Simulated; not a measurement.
# Ba2Mn2Ta2F2, PBE: a self-consistent calculation at fixed positions

Program: an electronic-structure code (development build), plane waves with its own PAW datasets. The cell is a known structure type with other elements put in, then strained and with its atoms displaced. It was generated, and needn't be a real material.

## Input

Lengths are in Å, energies in eV and positions fractional. Keys for the starting density, mixing and convergence are left out.

```yaml
crystal:
  lattice:
    - [4.110338, 0.02459, 0.020975]
    - [0.02459, 4.164432, 0.050231]
    - [0.047698, 0.114229, 9.447804]
  atoms:
    - { symbol: Ba, position: [0.25546, 0.273592, 0.328858] }
    - { symbol: Ba, position: [0.761651, 0.804729, 0.657737] }
    - { symbol: Mn, position: [0.288105, 0.727432, 0.996133] }
    - { symbol: Mn, position: [0.765898, 0.268361, 0.997498] }
    - { symbol: Ta, position: [0.75844, 0.756328, 0.144583] }
    - { symbol: Ta, position: [0.241185, 0.241896, 0.837027] }
    - { symbol: F, position: [0.240282, 0.792282, 0.494562] }
    - { symbol: F, position: [0.781478, 0.277388, 0.506129] }
kpoints:
  mp_grid: { grid: [5, 4, 2], shift: [0.5, 0.5, 0.5] }
magnetization:
  spin_polarized: false
scf:
  occupations: { method: fermi_dirac }
  lower_state_search: "off"
hamiltonian:
  pseudopotentials: { kind: paw }
  xc: pbe
basis:
  ecutwfc: 420
```

## Result

- Free energy: -41178.1076 eV per cell, -5147.2635 eV per atom (its zero depends on the PAW datasets)
- Energy extrapolated to zero smearing: -41178.0006 eV per cell
- Valence electrons: 90
- k-points at the start of the run: 20
- Spin: not polarised

Electrons near each atom are the smooth valence density's integral over a sphere (radii in Å: Ba 1.40, Mn 1.40, Ta 1.40, F 0.96). The spheres may overlap, only waves up to 11 Å⁻¹ are summed, and the values aren't ionic charges.

| Atom | Electrons |
|---|---|
| Ba 1 | 7.45 |
| Ba 2 | 7.49 |
| Mn 3 | 14.77 |
| Mn 4 | 14.77 |
| Ta 5 | 11.37 |
| Ta 6 | 11.27 |
| F 7 | 6.72 |
| F 8 | 6.72 |

Long-wave Fourier components of the smooth valence density, as its integral over the cell times exp(-iG·r), in electrons:

| h k l | d, Å | Re | Im |
|---|---|---|---|
| 0 0 1 | 9.445 | 19.9 | 1.02 |
| 0 0 2 | 4.723 | 25.9 | -0.31 |
| 0 1 0 | 4.163 | -0.75 | -0.39 |
| 1 0 0 | 4.110 | 1.08 | 0.20 |
| 0 1 1 | 3.844 | 1.84 | 2.65 |
| 1 0 1 | 3.782 | 1.83 | 1.28 |
| 0 1 -1 | 3.776 | -9.30 | -1.35 |
| 1 0 -1 | 3.755 | -7.40 | 0.36 |
| 0 1 2 | 3.161 | 15.8 | 0.44 |
| 0 0 3 | 3.148 | 4.00 | -0.06 |
| 1 0 2 | 3.116 | 19.9 | 1.66 |
| 0 1 -2 | 3.086 | -20.4 | 3.35 |
| 1 0 -2 | 3.085 | -20.2 | 2.64 |
| 1 1 0 | 2.942 | 11.8 | -4.48 |

This state isn't known to be the ground state.
